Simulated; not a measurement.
# SrHGeGa, a composed functional: a self-consistent calculation at fixed positions

Program: an electronic-structure code (development build), plane waves with its own PAW datasets. The cell is strained, with displaced atoms. It was generated, and needn't be a real material.

## Input

Lengths are in Å, energies in eV and positions fractional. Keys for the starting density, mixing and convergence are left out.

```yaml
crystal:
  lattice:
    - [4.234193, 0.063404, -0.005386]
    - [-2.062187, 3.648814, -0.066199]
    - [-0.006339, -0.093624, 4.948149]
  atoms:
    - { symbol: Sr, position: [0.005262, 0.000328, 0.005492] }
    - { symbol: H, position: [0.674056, 0.334507, 0.906064] }
    - { symbol: Ge, position: [0.348279, 0.674975, 0.444387] }
    - { symbol: Ga, position: [0.672884, 0.337683, 0.559633] }
kpoints:
  mp_grid: { grid: [3, 3, 3], shift: [0, 0, 0] }
magnetization:
  spin_polarized: false
scf:
  occupations: { method: fermi_dirac }
hamiltonian:
  pseudopotentials: { kind: paw }
  xc:
    exchange: pbe
    correlation: pbe
    exx: { coeff: 0.423, omega: 0.33 }
basis:
  ecutwfc: 420
```

## Result

The hybrid ran on the mesh above. Its free energy and density were then corrected to a 5×5×4 mesh, by adding the change that a PBE run showed between the two meshes.

- Free energy: -11646.8923 eV per cell, -2911.7231 eV per atom (its zero depends on the PAW datasets)
- Valence electrons: 38
- k-points at the start of the run: 14
- Spin: not polarised

Electrons near each atom are the smooth valence density's integral over a sphere (radii in Å: Sr 1.40, H 0.66, Ge 1.40, Ga 1.40). The spheres may overlap, only waves up to 11 Å⁻¹ are summed, and the values aren't ionic charges.

| Atom | Electrons |
|---|---|
| Sr 1 | 8.03 |
| H 2 | 0.70 |
| Ge 3 | 13.10 |
| Ga 4 | 12.23 |

Long-wave Fourier components of the smooth valence density, as its integral over the cell times exp(-iG·r), in electrons:

| h k l | d, Å | Re | Im |
|---|---|---|---|
| 0 0 1 | 4.946 | -13.8 | 0.18 |
| 1 0 0 | 3.717 | -5.68 | 0.55 |
| 0 1 0 | 3.677 | -4.96 | 0.43 |
| 1 -1 0 | 3.622 | -4.94 | 0.13 |
| 0 1 -1 | 3.006 | 6.69 | -0.88 |
| 1 0 -1 | 3.001 | 19.6 | 0.29 |
| 1 -1 1 | 2.946 | 18.7 | -1.94 |
| 1 0 1 | 2.942 | 7.33 | 0.37 |
| 0 1 1 | 2.899 | 18.5 | -1.96 |
| 1 -1 -1 | 2.899 | 6.39 | -0.89 |
| 0 0 2 | 2.473 | 16.2 | 0.28 |
| 1 1 0 | 2.149 | 18.1 | -1.73 |
| 2 -1 0 | 2.116 | 17.9 | -1.61 |
| 1 -2 0 | 2.095 | 17.8 | 0.10 |

This state isn't known to be the ground state.
